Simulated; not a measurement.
# CSOF4, a composed functional: a self-consistent calculation at fixed positions

Program: an electronic-structure code (development build), plane waves with its own PAW datasets. The system is an isolated atom, molecule or cluster in a periodic box.

## Input

Lengths are in Å, energies in eV and positions fractional. Keys for the starting density, mixing and convergence are left out.

```yaml
crystal:
  lattice:
    - [14.214737, 0.0, 0.0]
    - [0.0, 13.390766, 0.0]
    - [0.0, 0.0, 15.275556]
  atoms:
    - { symbol: C, position: [0.496924614, 0.513365489, 0.450619912] }
    - { symbol: S, position: [0.431952007, 0.577477237, 0.535966711] }
    - { symbol: O, position: [0.465884058, 0.496744576, 0.623457607] }
    - { symbol: F, position: [0.601969171, 0.541750012, 0.450042678] }
    - { symbol: F, position: [0.482847065, 0.422522763, 0.458249216] }
    - { symbol: F, position: [0.465702711, 0.557628832, 0.370389365] }
    - { symbol: F, position: [0.398030829, 0.441956563, 0.629610635] }
kpoints:
  mp_grid: { grid: [1, 1, 1], shift: [0.0, 0.0, 0.0] }
magnetization:
  spin_polarized: false
scf:
  occupations: { method: fermi_dirac, width: 0.0679 }
  lower_state_search: "off"
hamiltonian:
  pseudopotentials: { kind: paw }
  xc: { exchange: r2scan, correlation: pbesol }
basis:
  ecutwfc: 500
```

## Result

- Free energy: -4966.1343 eV per cell, -709.4478 eV per atom (its zero depends on the PAW datasets)
- Energy extrapolated to zero smearing: -4966.1343 eV per cell
- Valence electrons: 44
- k-points at the start of the run: 1
- Spin: not polarised

Electrons near each atom are the smooth valence density's integral over a sphere (radii in Å: C 1.06, S 1.32, O 0.95, F 0.96). The spheres may overlap, only waves up to 11 Å⁻¹ are summed, and the values aren't ionic charges.

| Atom | Electrons |
|---|---|
| C 1 | 5.27 |
| S 2 | 5.64 |
| O 3 | 6.16 |
| F 4 | 6.72 |
| F 5 | 6.99 |
| F 6 | 6.79 |
| F 7 | 7.16 |

Long-wave Fourier components of the smooth valence density, as its integral over the cell times exp(-iG·r), in electrons:

| h k l | d, Å | Re | Im |
|---|---|---|---|
| 0 0 1 | 15.276 | -36.3 | 0.29 |
| 1 0 0 | 14.215 | -39.6 | -5.82 |
| 0 1 0 | 13.391 | -40.5 | 1.47 |
| 1 0 1 | 10.406 | 37.0 | 4.09 |
| 1 0 -1 | 10.406 | 28.3 | 3.35 |
| 0 1 1 | 10.069 | 36.2 | -1.75 |
| 0 1 -1 | 10.069 | 30.4 | -0.97 |
| 1 1 0 | 9.747 | 35.0 | 3.86 |
| 1 -1 0 | 9.747 | 37.7 | 6.35 |
| 1 1 1 | 8.217 | -35.4 | -3.14 |
| 1 1 -1 | 8.217 | -22.4 | -1.13 |
| 1 -1 1 | 8.217 | -32.6 | -3.61 |
| 1 -1 -1 | 8.217 | -29.3 | -4.80 |
| 0 0 2 | 7.638 | 18.1 | 1.45 |

This state isn't known to be the ground state.
